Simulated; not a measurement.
# O6CoReSr2, PBE: a self-consistent calculation at fixed positions

Program: an electronic-structure code (development build), plane waves with its own PAW datasets. The cell is disordered. It was generated, and needn't be a real material.

## Input

Lengths are in Å, energies in eV and positions fractional. Keys for the starting density, mixing and convergence are left out.

```yaml
crystal:
  lattice:
    - [4.596737, -0.111007, 0.155583]
    - [0.347458, 5.203431, 0.007193]
    - [-0.047502, 0.614233, 5.770318]
  atoms:
    - { symbol: O, position: [0.185275, 0.470452, 0.717929] }
    - { symbol: O, position: [0.294124, 0.154656, 0.711887] }
    - { symbol: O, position: [0.710316, 0.374186, 0.414291] }
    - { symbol: O, position: [0.534946, 0.090764, 0.49139] }
    - { symbol: Co, position: [0.021747, 0.93152, 0.941667] }
    - { symbol: Re, position: [0.533919, 0.771706, 0.789043] }
    - { symbol: Sr, position: [0.278964, 0.378651, 0.147936] }
    - { symbol: Sr, position: [0.031158, 0.858956, 0.446172] }
    - { symbol: O, position: [0.592331, 0.926744, 0.145828] }
    - { symbol: O, position: [0.875058, 0.306863, 0.678633] }
kpoints:
  mp_grid: { grid: [4, 4, 3], shift: [0.5, 0.5, 0.5] }
magnetization:
  spin_polarized: false
scf:
  occupations: { method: fermi_dirac }
  lower_state_search: "off"
hamiltonian:
  pseudopotentials: { kind: paw }
  xc: pbe
basis:
  ecutwfc: 420
```

## Result

- Free energy: -26469.5263 eV per cell, -2646.9526 eV per atom (its zero depends on the PAW datasets)
- Energy extrapolated to zero smearing: -26469.3869 eV per cell
- Valence electrons: 88
- k-points at the start of the run: 24
- Spin: not polarised

Electrons near each atom are the smooth valence density's integral over a sphere (radii in Å: O 0.95, Co 1.39, Re 1.40, Sr 1.40). The spheres may overlap, only waves up to 11 Å⁻¹ are summed, and the values aren't ionic charges.

| Atom | Electrons |
|---|---|
| O 1 | 5.52 |
| O 2 | 5.52 |
| O 3 | 5.45 |
| O 4 | 5.50 |
| Co 5 | 16.51 |
| Re 6 | 13.38 |
| Sr 7 | 8.11 |
| Sr 8 | 8.19 |
| O 9 | 5.45 |
| O 10 | 5.39 |

Long-wave Fourier components of the smooth valence density, as its integral over the cell times exp(-iG·r), in electrons:

| h k l | d, Å | Re | Im |
|---|---|---|---|
| 0 0 1 | 5.769 | 3.25 | 17.1 |
| 0 1 0 | 5.181 | 16.3 | 4.12 |
| 1 0 0 | 4.596 | 2.46 | -4.59 |
| 0 1 1 | 4.075 | 3.55 | 13.9 |
| 0 1 -1 | 3.667 | 13.2 | 8.88 |
| 1 0 1 | 3.627 | 10.5 | -3.97 |
| 1 0 -1 | 3.563 | 1.84 | -9.05 |
| 1 1 0 | 3.509 | 1.81 | 2.92 |
| 1 -1 0 | 3.371 | 7.14 | 1.73 |
| 1 1 1 | 3.119 | 14.8 | 1.07 |
| 1 -1 -1 | 2.983 | 22.1 | 5.29 |
| 1 1 -1 | 2.890 | -6.61 | 1.98 |
| 0 0 2 | 2.885 | -0.81 | 3.77 |
| 1 -1 1 | 2.843 | 9.65 | 8.83 |

This state isn't known to be the ground state.
